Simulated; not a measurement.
# S2KMo, a composed functional: a self-consistent calculation at fixed positions

Program: an electronic-structure code (development build), plane waves with its own PAW datasets. The cell is a known structure type with other elements put in, then strained and with its atoms displaced. It was generated, and needn't be a real material.

## Input

Lengths are in Å, energies in eV and positions fractional. Keys for the starting density, mixing and convergence are left out.

```yaml
crystal:
  lattice:
    - [3.524891, -0.009651, -0.004406]
    - [-1.770804, 3.129455, -0.000946]
    - [-0.003018, -2.090172, 6.927147]
  atoms:
    - { symbol: S, position: [0.294778, 0.552126, 0.83348] }
    - { symbol: S, position: [0.728269, 0.449176, 0.173575] }
    - { symbol: K, position: [0.513353, 0.029233, 0.507531] }
    - { symbol: Mo, position: [0.97587, 0.005337, 0.99602], spin: 2.0 }
kpoints:
  mp_grid: { grid: [6, 6, 3], shift: [0, 0, 0] }
magnetization:
  spin_polarized: true
scf:
  occupations: { method: fermi_dirac }
hamiltonian:
  pseudopotentials: { kind: paw }
  xc:
    exchange: pbe
    correlation: pbe
    exx: [{ coeff: 0.158, omega: 0.636 }, { coeff: 0.097 }]
basis:
  ecutwfc: 420
```

## Result

- Free energy: -8302.4937 eV per cell, -2075.6234 eV per atom (its zero depends on the PAW datasets)
- Energy extrapolated to zero smearing: -8302.4839 eV per cell
- Valence electrons: 35
- k-points at the start of the run: 56
- Spin: collinear
- Total spin moment of the cell: about 2.9 μB

Electrons near each atom are the smooth valence density's integral over a sphere (radii in Å: S 1.32, K 1.40, Mo 1.40). The spheres may overlap, only waves up to 11 Å⁻¹ are summed, and the values aren't ionic charges. The spin moments are the program's own, from other spheres that don't overlap.

| Atom | Electrons | Spin moment, μB |
|---|---|---|
| S 1 | 5.79 | 0.08 |
| S 2 | 5.68 | 0.09 |
| K 3 | 7.91 | 0.02 |
| Mo 4 | 13.06 | 1.61 |

Long-wave Fourier components of the smooth valence density, as its integral over the cell times exp(-iG·r), in electrons:

| h k l | d, Å | Re | Im |
|---|---|---|---|
| 0 0 1 | 6.925 | 9.55 | 0.56 |
| 0 0 2 | 3.462 | 10.7 | 0.07 |
| 0 1 -1 | 3.091 | 1.82 | 0.23 |
| 1 -1 0 | 3.045 | 1.99 | 0.99 |
| 1 0 0 | 3.029 | 1.50 | 1.69 |
| 0 1 0 | 2.990 | 7.57 | -1.16 |
| 1 -1 1 | 2.950 | 7.56 | 2.32 |
| 1 0 -1 | 2.941 | 7.49 | 1.05 |
| 0 1 -2 | 2.680 | 14.7 | -0.84 |
| 1 -1 -1 | 2.649 | 14.5 | 1.57 |
| 1 0 1 | 2.635 | 14.1 | 0.30 |
| 0 1 1 | 2.495 | -0.44 | 0.96 |
| 1 -1 2 | 2.471 | -0.82 | 1.76 |
| 1 0 -2 | 2.469 | -0.47 | 0.68 |

This state isn't known to be the ground state.
